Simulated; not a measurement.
# Ag2In2Se4, PBE with spin-orbit coupling: a self-consistent calculation at fixed positions

Program: an electronic-structure code (development build), plane waves with its own PAW datasets. The cell is a known structure type with other elements put in, at an estimated volume. It was generated, and needn't be a real material.

## Input

Lengths are in Å, energies in eV and positions fractional. Keys for the starting density, mixing and convergence are left out.

```yaml
crystal:
  lattice:
    - [0.0, 6.086497, 0.0]
    - [6.086497, 0.0, 0.0]
    - [3.043248, 3.043248, -5.543369]
  atoms:
    - { symbol: Ag, position: [0.0, 0.0, 0.0] }
    - { symbol: Ag, position: [0.75, 0.25, 0.5] }
    - { symbol: In, position: [0.5, 0.5, 0.0] }
    - { symbol: In, position: [0.25, 0.75, 0.5] }
    - { symbol: Se, position: [0.375, 0.395, 0.75] }
    - { symbol: Se, position: [0.605, 0.125, 0.25] }
    - { symbol: Se, position: [0.875, 0.855, 0.75] }
    - { symbol: Se, position: [0.145, 0.625, 0.25] }
kpoints:
  mp_grid: { grid: [4, 4, 3], shift: [0.0, 0.0, 0.5] }
magnetization:
  noncollinear: true
  spin_orbit: true
scf:
  occupations: { method: fermi_dirac, width: 0.0354 }
hamiltonian:
  pseudopotentials: { kind: paw_fr }
  xc: pbe
basis:
  ecutwfc: 420
```

## Result

- Free energy: -48264.8845 eV per cell, -6033.1106 eV per atom (its zero depends on the PAW datasets)
- Energy extrapolated to zero smearing: -48264.8845 eV per cell
- Valence electrons: 128
- k-points at the start of the run: 17
- Spin: spinor wavefunctions, with every site's spin moment under 0.01 μB

Electrons near each atom are the smooth valence density's integral over a sphere (radii in Å: Ag 1.40, In 1.40, Se 1.40). The spheres may overlap, only waves up to 11 Å⁻¹ are summed, and the values aren't ionic charges.

| Atom | Electrons |
|---|---|
| Ag 1 | 18.08 |
| Ag 2 | 18.08 |
| In 3 | 11.70 |
| In 4 | 11.70 |
| Se 5 | 15.20 |
| Se 6 | 15.20 |
| Se 7 | 15.20 |
| Se 8 | 15.20 |

Long-wave Fourier components of the smooth valence density, as its integral over the cell times exp(-iG·r), in electrons:

| h k l | d, Å | Re | Im |
|---|---|---|---|
| 0 1 0 | 5.335 | 3.48 | -3.48 |
| 0 1 1 | 5.335 | 3.48 | 3.48 |
| 1 0 0 | 5.335 | 3.48 | 3.48 |
| 1 0 1 | 5.335 | 3.48 | -3.48 |
| 1 1 0 | 3.400 | 44.0 | 46.6 |
| 1 1 2 | 3.400 | 44.0 | -46.6 |
| 1 -1 1 | 3.400 | 44.0 | 46.6 |
| 1 -1 -1 | 3.400 | 44.0 | -46.6 |
| 0 1 2 | 3.159 | 7.32 | -7.32 |
| 0 1 -1 | 3.159 | 7.32 | 7.32 |
| 1 0 2 | 3.159 | 7.32 | 7.32 |
| 1 0 -1 | 3.159 | 7.32 | -7.32 |
| 0 2 1 | 3.043 | -2.49 | 0.00 |
| 2 0 1 | 3.043 | -2.49 | 0.00 |

This state isn't known to be the ground state.
